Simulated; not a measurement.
# DyPb3, r2SCAN0: a self-consistent calculation at fixed positions

Program: an electronic-structure code (development build), plane waves with its own PAW datasets. The cell is a known structure type with other elements put in, at an estimated volume. It was generated, and needn't be a real material.

## Input

Lengths are in Å, energies in eV and positions fractional. Keys for the starting density, mixing and convergence are left out.

```yaml
crystal:
  lattice:
    - [4.841578, 0.0, 0.0]
    - [0.0, 4.841578, 0.0]
    - [0.0, 0.0, 4.841578]
  atoms:
    - { symbol: Dy, position: [0.0, 0.0, 0.0] }
    - { symbol: Pb, position: [0.0, 0.5, 0.5] }
    - { symbol: Pb, position: [0.5, 0.0, 0.5] }
    - { symbol: Pb, position: [0.5, 0.5, 0.0] }
kpoints:
  mp_grid: { grid: [2, 2, 2], shift: [0, 0, 0] }
magnetization:
  spin_polarized: false
scf:
  occupations: { method: fermi_dirac, width: 0.0206 }
hamiltonian:
  pseudopotentials: { kind: paw }
  xc: r2scan0
basis:
  ecutwfc: 500
```

## Result

The hybrid ran on the mesh above. Its free energy and density were then corrected to a 4×4×4 mesh, by adding the change that an r2SCAN run showed between the two meshes.

- Free energy: -46365.0484 eV per cell, -11591.2621 eV per atom (its zero depends on the PAW datasets)
- Valence electrons: 62
- Spin: not polarised

Electrons near each atom are the smooth valence density's integral over a sphere (radii in Å: Dy 1.40, Pb 1.40). The spheres may overlap, only waves up to 11 Å⁻¹ are summed, and the values aren't ionic charges.

| Atom | Electrons |
|---|---|
| Dy 1 | 17.86 |
| Pb 2 | 12.03 |
| Pb 3 | 12.07 |
| Pb 4 | 12.03 |

Long-wave Fourier components of the smooth valence density, as its integral over the cell times exp(-iG·r), in electrons:

| h k l | d, Å | Re | Im |
|---|---|---|---|
| 0 0 1 | 4.842 | 5.48 | 0.00 |
| 0 1 0 | 4.842 | 5.58 | 0.00 |
| 1 0 0 | 4.842 | 5.54 | 0.00 |
| 0 1 1 | 3.424 | 5.21 | 0.00 |
| 0 1 -1 | 3.424 | 5.21 | 0.00 |
| 1 0 1 | 3.424 | 5.29 | 0.00 |
| 1 0 -1 | 3.424 | 5.29 | 0.00 |
| 1 1 0 | 3.424 | 5.25 | 0.00 |
| 1 -1 0 | 3.424 | 5.25 | 0.00 |
| 1 1 1 | 2.795 | 32.8 | 0.00 |
| 1 1 -1 | 2.795 | 32.8 | 0.00 |
| 1 -1 1 | 2.795 | 32.8 | 0.00 |
| 1 -1 -1 | 2.795 | 32.8 | 0.00 |
| 0 0 2 | 2.421 | 28.0 | 0.00 |

This state isn't known to be the ground state.
